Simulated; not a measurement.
# Sn2H2Ga, PBE: a self-consistent calculation at fixed positions

Program: an electronic-structure code (development build), plane waves with its own PAW datasets. The cell is a known structure type with other elements put in, at an estimated volume, with no exact symmetry. It was generated, and needn't be a real material.

## Input

Lengths are in Å, energies in eV and positions fractional. Keys for the starting density, mixing and convergence are left out.

```yaml
crystal:
  lattice:
    - [2.15163335, 3.73699531, 0.00543805]
    - [-2.18048062, 3.75365003, -0.00123778]
    - [0.00714087, 0.00259405, 4.63338763]
  atoms:
    - { symbol: Sn, position: [0.336549, 0.333101, 0.46561] }
    - { symbol: Sn, position: [0.667376, 0.662892, 0.525643] }
    - { symbol: H, position: [0.336814, 0.329843, 0.107514] }
    - { symbol: H, position: [0.662273, 0.665114, 0.892016] }
    - { symbol: Ga, position: [0.999941, 0.001535, 0.996927] }
kpoints:
  mp_grid: { grid: [5, 5, 4], shift: [0.0, 0.0, 0.0] }
magnetization:
  spin_polarized: false
scf:
  occupations: { method: fermi_dirac }
hamiltonian:
  pseudopotentials: { kind: paw }
  xc: pbe
basis:
  ecutwfc: 420
```

## Result

- Free energy: -15859.1801 eV per cell, -3171.8360 eV per atom (its zero depends on the PAW datasets)
- Energy extrapolated to zero smearing: -15859.1567 eV per cell
- Valence electrons: 43
- k-points at the start of the run: 51
- Spin: not polarised

Electrons near each atom are the smooth valence density's integral over a sphere (radii in Å: Sn 1.40, H 0.66, Ga 1.40). The spheres may overlap, only waves up to 11 Å⁻¹ are summed, and the values aren't ionic charges.

| Atom | Electrons |
|---|---|
| Sn 1 | 12.81 |
| Sn 2 | 12.78 |
| H 3 | 0.70 |
| H 4 | 0.68 |
| Ga 5 | 11.67 |

Long-wave Fourier components of the smooth valence density, as its integral over the cell times exp(-iG·r), in electrons:

| h k l | d, Å | Re | Im |
|---|---|---|---|
| 0 0 1 | 4.633 | -9.11 | -0.37 |
| 0 1 0 | 3.763 | -0.54 | -0.23 |
| 1 1 0 | 3.745 | 0.00 | -0.11 |
| 1 0 0 | 3.738 | -0.51 | 0.12 |
| 0 1 -1 | 2.924 | 19.7 | -0.41 |
| 0 1 1 | 2.918 | 13.0 | 0.28 |
| 1 1 1 | 2.914 | 19.3 | 0.38 |
| 1 0 1 | 2.914 | 13.0 | 0.25 |
| 1 1 -1 | 2.911 | 12.6 | -0.41 |
| 1 0 -1 | 2.905 | 19.5 | -0.58 |
| 0 0 2 | 2.317 | 19.7 | 0.94 |
| 1 2 0 | 2.171 | 20.0 | 0.04 |
| 1 -1 0 | 2.166 | 20.0 | -0.23 |
| 2 1 0 | 2.156 | 19.9 | -0.18 |

This state isn't known to be the ground state.
